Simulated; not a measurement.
# B4Ag4K4, r2SCAN: a self-consistent calculation at fixed positions

Program: an electronic-structure code (development build), plane waves with its own PAW datasets. The cell is a known structure type with other elements put in, at an estimated volume. It was generated, and needn't be a real material.

## Input

Lengths are in Å, energies in eV and positions fractional. Keys for the starting density, mixing and convergence are left out.

```yaml
crystal:
  lattice:
    - [0.0, 0.0, 5.395079]
    - [4.900662, -4.900662, 2.69754]
    - [4.900662, 4.900662, -2.69754]
  atoms:
    - { symbol: B, position: [0.2469, 0.2065, 0.2065] }
    - { symbol: B, position: [0.5466, 0.2065, 0.7935] }
    - { symbol: B, position: [0.2469, 0.7935, 0.7935] }
    - { symbol: B, position: [0.9596, 0.7935, 0.2065] }
    - { symbol: Ag, position: [0.398, 0.204, 0.5] }
    - { symbol: Ag, position: [0.398, 0.5, 0.796] }
    - { symbol: Ag, position: [0.102, 0.796, 0.5] }
    - { symbol: Ag, position: [0.102, 0.5, 0.204] }
    - { symbol: K, position: [0.7413, 0.1771, 0.1771] }
    - { symbol: K, position: [0.0816, 0.1771, 0.8229] }
    - { symbol: K, position: [0.7413, 0.8229, 0.8229] }
    - { symbol: K, position: [0.4358, 0.8229, 0.1771] }
kpoints:
  mp_grid: { grid: [4, 3, 3], shift: [0.0, 0.0, 0.0] }
magnetization:
  spin_polarized: false
scf:
  occupations: { method: gaussian, width: 0.0259 }
  lower_state_search: "off"
hamiltonian:
  pseudopotentials: { kind: paw }
  xc: r2scan
basis:
  ecutwfc: 500
```

## Result

- Free energy: -37196.1197 eV per cell, -3099.6766 eV per atom (its zero depends on the PAW datasets)
- Energy extrapolated to zero smearing: -37196.1172 eV per cell
- Valence electrons: 124
- k-points at the start of the run: 14
- Spin: not polarised

Electrons near each atom are the smooth valence density's integral over a sphere (radii in Å: B 1.15, Ag 1.40, K 1.40). The spheres may overlap, only waves up to 11 Å⁻¹ are summed, and the values aren't ionic charges.

| Atom | Electrons |
|---|---|
| B 1 | 2.72 |
| B 2 | 2.72 |
| B 3 | 2.72 |
| B 4 | 2.72 |
| Ag 5 | 18.37 |
| Ag 6 | 18.37 |
| Ag 7 | 18.37 |
| Ag 8 | 18.37 |
| K 9 | 7.99 |
| K 10 | 7.99 |
| K 11 | 7.99 |
| K 12 | 7.99 |

Long-wave Fourier components of the smooth valence density, as its integral over the cell times exp(-iG·r), in electrons:

| h k l | d, Å | Re | Im |
|---|---|---|---|
| 0 0 1 | 6.931 | -8.26 | 0.00 |
| 0 1 0 | 6.931 | -8.26 | 0.00 |
| 0 1 1 | 4.901 | -12.4 | 0.00 |
| 0 1 -1 | 4.901 | -12.4 | 0.00 |
| 1 0 0 | 4.726 | -0.96 | -33.7 |
| 1 0 -1 | 4.726 | -0.95 | 33.7 |
| 1 1 0 | 4.726 | -0.95 | 33.7 |
| 1 1 -1 | 4.726 | -0.96 | -33.7 |
| 0 0 2 | 3.465 | -14.7 | 0.00 |
| 0 2 0 | 3.465 | -14.7 | 0.00 |
| 1 0 1 | 3.402 | 0.08 | -1.20 |
| 1 -1 0 | 3.402 | 0.08 | -1.20 |
| 1 1 1 | 3.402 | 0.08 | 1.21 |
| 1 -1 -1 | 3.402 | 0.08 | 1.21 |

This state isn't known to be the ground state.
